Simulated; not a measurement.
# CsPbCl3, PBE: a self-consistent calculation at fixed positions

Program: an electronic-structure code (development build), plane waves with its own PAW datasets. The cell matches entry 1530110 of the Crystallography Open Database, at 1.039 times its volume per atom.

## Input

Lengths are in Å, energies in eV and positions fractional. Keys for the starting density, mixing and convergence are left out.

```yaml
crystal:
  lattice:
    - [5.676712, 0.0, 0.0]
    - [0.0, 5.676712, 0.0]
    - [0.0, 0.0, 5.676712]
  atoms:
    - { symbol: Cs, position: [0.0, 0.0, 0.0] }
    - { symbol: Pb, position: [0.5, 0.5, 0.5] }
    - { symbol: Cl, position: [0.5, 0.5, 0.0] }
    - { symbol: Cl, position: [0.0, 0.5, 0.5] }
    - { symbol: Cl, position: [0.5, 0.0, 0.5] }
kpoints:
  mp_grid: { grid: [3, 3, 3], shift: [0.0, 0.0, 0.0] }
magnetization:
  spin_polarized: false
scf:
  occupations: { method: fermi_dirac }
  lower_state_search: "off"
hamiltonian:
  pseudopotentials: { kind: paw }
  xc: pbe
basis:
  ecutwfc: 420
```

## Result

- Free energy: -20823.4131 eV per cell, -4164.6826 eV per atom (its zero depends on the PAW datasets)
- Energy extrapolated to zero smearing: -20823.4131 eV per cell
- Valence electrons: 44
- k-points at the start of the run: 4
- Spin: not polarised

Electrons near each atom are the smooth valence density's integral over a sphere (radii in Å: Cs 1.40, Pb 1.40, Cl 1.28). The spheres may overlap, only waves up to 11 Å⁻¹ are summed, and the values aren't ionic charges.

| Atom | Electrons |
|---|---|
| Cs 1 | 6.67 |
| Pb 2 | 11.83 |
| Cl 3 | 6.20 |
| Cl 4 | 6.20 |
| Cl 5 | 6.20 |

Long-wave Fourier components of the smooth valence density, as its integral over the cell times exp(-iG·r), in electrons:

| h k l | d, Å | Re | Im |
|---|---|---|---|
| 0 0 1 | 5.677 | -10.8 | 0.00 |
| 0 1 0 | 5.677 | -10.8 | 0.00 |
| 1 0 0 | 5.677 | -10.8 | 0.00 |
| 0 1 1 | 4.014 | 9.20 | 0.00 |
| 0 1 -1 | 4.014 | 9.20 | 0.00 |
| 1 0 1 | 4.014 | 9.20 | 0.00 |
| 1 0 -1 | 4.014 | 9.20 | 0.00 |
| 1 1 0 | 4.014 | 9.20 | 0.00 |
| 1 -1 0 | 4.014 | 9.20 | 0.00 |
| 1 1 1 | 3.277 | 7.36 | 0.00 |
| 1 1 -1 | 3.277 | 7.36 | 0.00 |
| 1 -1 1 | 3.277 | 7.36 | 0.00 |
| 1 -1 -1 | 3.277 | 7.36 | 0.00 |
| 0 0 2 | 2.838 | 19.5 | 0.00 |

This state isn't known to be the ground state.
